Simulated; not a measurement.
# SeRe2, PBE: a self-consistent calculation at fixed positions

Program: an electronic-structure code (development build), plane waves with its own PAW datasets. The cell is a known structure type with other elements put in, at an estimated volume. It was generated, and needn't be a real material.

## Input

Lengths are in Å, energies in eV and positions fractional. Keys for the starting density, mixing and convergence are left out.

```yaml
crystal:
  lattice:
    - [0.0, 3.420737, 3.420737]
    - [3.420737, 0.0, 3.420737]
    - [3.420737, 3.420737, 0.0]
  atoms:
    - { symbol: Se, position: [0.0, 0.0, 0.0] }
    - { symbol: Re, position: [0.25, 0.25, 0.25] }
    - { symbol: Re, position: [0.75, 0.75, 0.75] }
kpoints:
  mp_grid: { grid: [5, 5, 5], shift: [0.0, 0.0, 0.0] }
magnetization:
  spin_polarized: false
scf:
  occupations: { method: fermi_dirac }
  lower_state_search: "off"
hamiltonian:
  pseudopotentials: { kind: paw }
  xc: pbe
basis:
  ecutwfc: 420
```

## Result

- Free energy: -27196.8906 eV per cell, -9065.6302 eV per atom (its zero depends on the PAW datasets)
- Energy extrapolated to zero smearing: -27196.7570 eV per cell
- Valence electrons: 46
- k-points at the start of the run: 10
- Spin: not polarised

Electrons near each atom are the smooth valence density's integral over a sphere (radii in Å: Se 1.40, Re 1.40). The spheres may overlap, only waves up to 11 Å⁻¹ are summed, and the values aren't ionic charges.

| Atom | Electrons |
|---|---|
| Se 1 | 14.78 |
| Re 2 | 12.96 |
| Re 3 | 12.96 |

Long-wave Fourier components of the smooth valence density, as its integral over the cell times exp(-iG·r), in electrons:

| h k l | d, Å | Re | Im |
|---|---|---|---|
| 0 0 1 | 3.950 | 12.4 | 0.00 |
| 0 1 0 | 3.950 | 12.4 | 0.00 |
| 1 0 0 | 3.950 | 12.4 | 0.00 |
| 1 1 1 | 3.950 | 12.4 | 0.00 |
| 0 1 1 | 3.421 | -6.76 | 0.00 |
| 1 0 1 | 3.421 | -6.76 | 0.00 |
| 1 1 0 | 3.421 | -6.76 | 0.00 |
| 0 1 -1 | 2.419 | 21.6 | 0.00 |
| 1 0 -1 | 2.419 | 21.6 | 0.00 |
| 1 1 2 | 2.419 | 21.6 | 0.00 |
| 1 2 1 | 2.419 | 21.6 | 0.00 |
| 1 -1 0 | 2.419 | 21.6 | 0.00 |
| 2 1 1 | 2.419 | 21.6 | 0.00 |
| 0 1 2 | 2.063 | 7.91 | 0.00 |

This state isn't known to be the ground state.
